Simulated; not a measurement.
# Mn8ClBr15, r2SCAN: a self-consistent calculation at fixed positions

Program: an electronic-structure code (development build), plane waves with its own PAW datasets. The cell is a crystal's, with a point defect. It was generated, and needn't be a real material.

## Input

Lengths are in Å, energies in eV and positions fractional. Keys for the starting density, mixing and convergence are left out.

```yaml
crystal:
  lattice:
    - [7.683625, 0.006284, 0.065365]
    - [-3.836371, 6.497343, -0.008684]
    - [0.105918, 0.044903, 12.562331]
  atoms:
    - { symbol: Mn, position: [0.040251, 0.021021, 0.01916] }
    - { symbol: Mn, position: [0.013879, 0.482308, 0.011015] }
    - { symbol: Mn, position: [0.506215, 0.027292, 0.021523] }
    - { symbol: Mn, position: [0.473015, 0.967635, 0.502597] }
    - { symbol: Mn, position: [0.526963, 0.5101, 0.011294] }
    - { symbol: Mn, position: [0.48421, 0.504227, 0.506678] }
    - { symbol: Mn, position: [0.980313, 0.007584, 0.48628] }
    - { symbol: Mn, position: [5.1e-05, 0.486253, 0.523322] }
    - { symbol: Cl, position: [0.150787, 0.331724, 0.128905] }
    - { symbol: Br, position: [0.139481, 0.846306, 0.118445] }
    - { symbol: Br, position: [0.699994, 0.345387, 0.127567] }
    - { symbol: Br, position: [0.677332, 0.367774, 0.620663] }
    - { symbol: Br, position: [0.681564, 0.836599, 0.108878] }
    - { symbol: Br, position: [0.668035, 0.844888, 0.617965] }
    - { symbol: Br, position: [0.155643, 0.321883, 0.632192] }
    - { symbol: Br, position: [0.134088, 0.815667, 0.635251] }
    - { symbol: Br, position: [0.806253, 0.139108, 0.399528] }
    - { symbol: Br, position: [0.812054, 0.65466, 0.373604] }
    - { symbol: Br, position: [0.334614, 0.152684, 0.374602] }
    - { symbol: Br, position: [0.288249, 0.131512, 0.883125] }
    - { symbol: Br, position: [0.318278, 0.68298, 0.373003] }
    - { symbol: Br, position: [0.357645, 0.694715, 0.880277] }
    - { symbol: Br, position: [0.808638, 0.128558, 0.883215] }
    - { symbol: Br, position: [0.821712, 0.633804, 0.880177] }
kpoints:
  mp_grid: { grid: [3, 3, 2], shift: [0.5, 0.0, 0.0] }
magnetization:
  spin_polarized: false
scf:
  occupations: { method: fermi_dirac, width: 0.0457 }
  lower_state_search: "off"
hamiltonian:
  pseudopotentials: { kind: paw }
  xc: r2scan
basis:
  ecutwfc: 500
```

## Result

- Free energy: -74206.8664 eV per cell, -3091.9528 eV per atom (its zero depends on the PAW datasets)
- Energy extrapolated to zero smearing: -74206.6365 eV per cell
- Valence electrons: 232
- k-points at the start of the run: 10
- Spin: not polarised

Electrons near each atom are the smooth valence density's integral over a sphere (radii in Å: Mn 1.40, Cl 1.28, Br 1.40). The spheres may overlap, only waves up to 11 Å⁻¹ are summed, and the values aren't ionic charges.

| Atom | Electrons |
|---|---|
| Mn 1 | 14.42 |
| Mn 2 | 13.98 |
| Mn 3 | 14.01 |
| Mn 4 | 14.08 |
| Mn 5 | 13.98 |
| Mn 6 | 13.93 |
| Mn 7 | 14.12 |
| Mn 8 | 14.05 |
| Cl 9 | 6.20 |
| Br 10 | 6.22 |
| Br 11 | 6.13 |
| Br 12 | 6.10 |
| Br 13 | 6.13 |
| Br 14 | 6.10 |
| Br 15 | 6.08 |
| Br 16 | 6.05 |
| Br 17 | 6.19 |
| Br 18 | 6.05 |
| Br 19 | 6.06 |
| Br 20 | 6.11 |
| Br 21 | 6.07 |
| Br 22 | 6.04 |
| Br 23 | 6.05 |
| Br 24 | 6.06 |

Long-wave Fourier components of the smooth valence density, as the integral over the cell of the density times exp(-iG·r), in electrons:

| h k l | d, Å | Re | Im |
|---|---|---|---|
| 0 0 1 | 12.561 | 0.84 | -3.51 |
| 1 0 0 | 6.619 | 3.08 | -0.11 |
| 1 -1 0 | 6.610 | 0.43 | 2.37 |
| 0 1 0 | 6.500 | 2.20 | -0.90 |
| 0 0 2 | 6.280 | 110 | -13.9 |
| 1 0 1 | 5.900 | 1.18 | -0.09 |
| 1 -1 1 | 5.876 | 0.23 | -9.17 |
| 1 -1 -1 | 5.823 | 2.35 | -5.11 |
| 1 0 -1 | 5.812 | 1.50 | -0.88 |
| 0 1 1 | 5.790 | -0.72 | -9.67 |
| 0 1 -1 | 5.756 | 2.59 | -0.86 |
| 1 0 2 | 4.598 | -1.07 | -4.79 |
| 1 -1 2 | 4.578 | 0.33 | 8.23 |
| 0 1 2 | 4.533 | -1.53 | 4.18 |

This state isn't known to be the ground state. Spin polarisation was switched off, and a magnetic state may lie much lower.
